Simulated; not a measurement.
# LuO8, PBE: a self-consistent calculation at fixed positions

Program: an electronic-structure code (development build), plane waves with its own PAW datasets. The system is an isolated atom, molecule or cluster in a periodic box.

## Input

Lengths are in Å, energies in eV and positions fractional. Keys for the starting density, mixing and convergence are left out.

```yaml
crystal:
  lattice:
    - [12.916936, 0.0, 0.0]
    - [0.0, 12.895576, 0.0]
    - [0.0, 0.0, 13.156156]
  atoms:
    - { symbol: Lu, position: [0.497735149, 0.500593048, 0.500978049] }
    - { symbol: O, position: [0.52191447, 0.662376073, 0.563532436] }
    - { symbol: O, position: [0.66293437, 0.545063329, 0.476434383] }
    - { symbol: O, position: [0.390213151, 0.60680929, 0.421782544] }
    - { symbol: O, position: [0.527876934, 0.496364774, 0.330936718] }
    - { symbol: O, position: [0.467563961, 0.502465085, 0.669063282] }
    - { symbol: O, position: [0.33706563, 0.454840823, 0.53203612] }
    - { symbol: O, position: [0.607043782, 0.38879521, 0.579050539] }
    - { symbol: O, position: [0.470314945, 0.337623927, 0.438429984] }
kpoints:
  mp_grid: { grid: [1, 1, 1], shift: [0.0, 0.0, 0.0] }
magnetization:
  spin_polarized: true
scf:
  occupations: { method: fermi_dirac }
hamiltonian:
  pseudopotentials: { kind: paw }
  xc: pbe
basis:
  ecutwfc: 420
```

## Result

- Free energy: -19243.6656 eV per cell, -2138.1851 eV per atom (its zero depends on the PAW datasets)
- Energy extrapolated to zero smearing: -19243.5590 eV per cell
- Valence electrons: 73
- k-points at the start of the run: 1
- Spin: collinear
- Total spin moment of the cell: about 13.0 μB

Electrons near each atom are the smooth valence density's integral over a sphere (radii in Å: Lu 1.40, O 0.95). The spheres may overlap, only waves up to 11 Å⁻¹ are summed, and the values aren't ionic charges. The spin moments are the program's own, from other spheres that don't overlap.

| Atom | Electrons | Spin moment, μB |
|---|---|---|
| Lu 1 | 23.22 | 0.10 |
| O 2 | 5.16 | 1.50 |
| O 3 | 5.17 | 1.48 |
| O 4 | 5.18 | 1.46 |
| O 5 | 5.16 | 1.51 |
| O 6 | 5.17 | 1.49 |
| O 7 | 5.19 | 1.45 |
| O 8 | 5.16 | 1.51 |
| O 9 | 5.15 | 1.52 |

Long-wave Fourier components of the smooth valence density, as its integral over the cell times exp(-iG·r), in electrons:

| h k l | d, Å | Re | Im |
|---|---|---|---|
| 0 0 1 | 13.156 | -62.9 | 0.56 |
| 1 0 0 | 12.917 | -62.7 | -0.88 |
| 0 1 0 | 12.896 | -62.6 | -0.08 |
| 1 0 1 | 9.217 | 52.9 | 0.30 |
| 1 0 -1 | 9.217 | 54.0 | 1.13 |
| 0 1 1 | 9.209 | 53.7 | -0.41 |
| 0 1 -1 | 9.209 | 53.5 | 0.49 |
| 1 1 0 | 9.126 | 53.8 | 0.82 |
| 1 -1 0 | 9.126 | 53.2 | 0.72 |
| 1 1 1 | 7.499 | -44.8 | -0.30 |
| 1 1 -1 | 7.499 | -45.6 | -0.97 |
| 1 -1 1 | 7.499 | -46.9 | -0.31 |
| 1 -1 -1 | 7.499 | -44.0 | -0.88 |
| 0 0 2 | 6.578 | 41.1 | -0.97 |

This state isn't known to be the ground state.
